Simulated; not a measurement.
# O14Mg4P4I, r2SCAN: a self-consistent calculation at fixed positions

Program: an electronic-structure code (development build), plane waves with its own PAW datasets. The cell is a crystal's, with a point defect. It was generated, and needn't be a real material. It carries a charge of -1 e.

## Input

Lengths are in Å, energies in eV and positions fractional. Keys for the starting density, mixing and convergence are left out.

```yaml
crystal:
  lattice:
    - [3.345992, 4.375483, 0.012291]
    - [2.205773, -4.355526, 4.556754]
    - [4.431343, -4.352434, -4.54008]
  atoms:
    - { symbol: O, position: [0.98886, 0.007263, 0.997098] }
    - { symbol: O, position: [0.99947, 0.539562, 0.500575] }
    - { symbol: O, position: [0.380952, 0.894511, 0.200577] }
    - { symbol: O, position: [0.388325, 0.412724, 0.691756] }
    - { symbol: O, position: [0.886651, 0.942698, 0.64557] }
    - { symbol: O, position: [0.882668, 0.406222, 0.156354] }
    - { symbol: O, position: [0.625741, 0.586514, 0.346187] }
    - { symbol: O, position: [0.630599, 0.126281, 0.824145] }
    - { symbol: O, position: [0.039275, 0.516319, 0.855768] }
    - { symbol: O, position: [0.046959, 0.007999, 0.335006] }
    - { symbol: Mg, position: [0.269332, 0.545851, 0.114719] }
    - { symbol: Mg, position: [0.299236, 0.078459, 0.62696] }
    - { symbol: Mg, position: [0.685534, 0.89095, 0.396083] }
    - { symbol: Mg, position: [0.68769, 0.39107, 0.922009] }
    - { symbol: P, position: [0.267385, 0.583603, 0.652483] }
    - { symbol: P, position: [0.235925, 0.079068, 0.163414] }
    - { symbol: P, position: [0.815427, 0.966597, 0.857586] }
    - { symbol: P, position: [0.785259, 0.426252, 0.35499] }
    - { symbol: O, position: [0.397208, 0.804746, 0.587782] }
    - { symbol: O, position: [0.380769, 0.302016, 0.081104] }
    - { symbol: O, position: [0.640529, 0.708752, 0.902082] }
    - { symbol: O, position: [0.612829, 0.198507, 0.385912] }
    - { symbol: I, position: [0.73715, 0.234913, 0.617256] }
kpoints:
  mp_grid: { grid: [4, 3, 3], shift: [0.5, 0.5, 0.5] }
magnetization:
  spin_polarized: false
scf:
  occupations: { method: methfessel_paxton, width: 0.0734 }
  lower_state_search: "off"
hamiltonian:
  pseudopotentials: { kind: paw }
  xc: r2scan
total_charge: -1
basis:
  ecutwfc: 500
```

## Result

- Free energy: -26213.1800 eV per cell, -1139.7035 eV per atom (its zero depends on the PAW datasets)
- Energy extrapolated to zero smearing: -26213.1805 eV per cell
- Valence electrons: 162
- k-points at the start of the run: 18
- Spin: not polarised

Electrons near each atom are the smooth valence density's integral over a sphere (radii in Å: O 0.95, Mg 1.40, P 1.39, I 1.40). The spheres may overlap, only waves up to 11 Å⁻¹ are summed, and the values aren't ionic charges.

| Atom | Electrons |
|---|---|
| O 1 | 6.19 |
| O 2 | 6.00 |
| O 3 | 5.81 |
| O 4 | 5.99 |
| O 5 | 5.81 |
| O 6 | 5.83 |
| O 7 | 5.90 |
| O 8 | 6.19 |
| O 9 | 5.67 |
| O 10 | 5.80 |
| Mg 11 | 9.12 |
| Mg 12 | 9.40 |
| Mg 13 | 9.49 |
| Mg 14 | 9.84 |
| P 15 | 8.34 |
| P 16 | 7.79 |
| P 17 | 8.90 |
| P 18 | 9.08 |
| O 19 | 6.05 |
| O 20 | 6.00 |
| O 21 | 5.79 |
| O 22 | 6.19 |
| I 23 | 17.04 |

Long-wave Fourier components of the smooth valence density, as the integral over the cell of the density times exp(-iG·r), in electrons:

| h k l | d, Å | Re | Im |
|---|---|---|---|
| 0 0 1 | 7.587 | -10.6 | 9.06 |
| 0 1 0 | 6.281 | 0.83 | -17.3 |
| 1 0 0 | 5.218 | -11.4 | 19.2 |
| 0 1 1 | 5.186 | -5.54 | 1.58 |
| 1 -1 0 | 4.798 | -13.2 | -0.60 |
| 0 1 -1 | 4.552 | -26.2 | -2.45 |
| 1 0 -1 | 4.414 | 12.1 | -7.80 |
| 1 -1 -1 | 4.365 | 12.4 | 6.47 |
| 1 0 1 | 4.194 | -4.42 | -10.5 |
| 1 -1 1 | 3.804 | 11.5 | -6.54 |
| 0 0 2 | 3.794 | 3.17 | -9.87 |
| 1 1 0 | 3.520 | 11.8 | 4.41 |
| 0 1 2 | 3.456 | -17.7 | -0.05 |
| 1 1 1 | 3.239 | -9.77 | 5.97 |

This state isn't known to be the ground state.
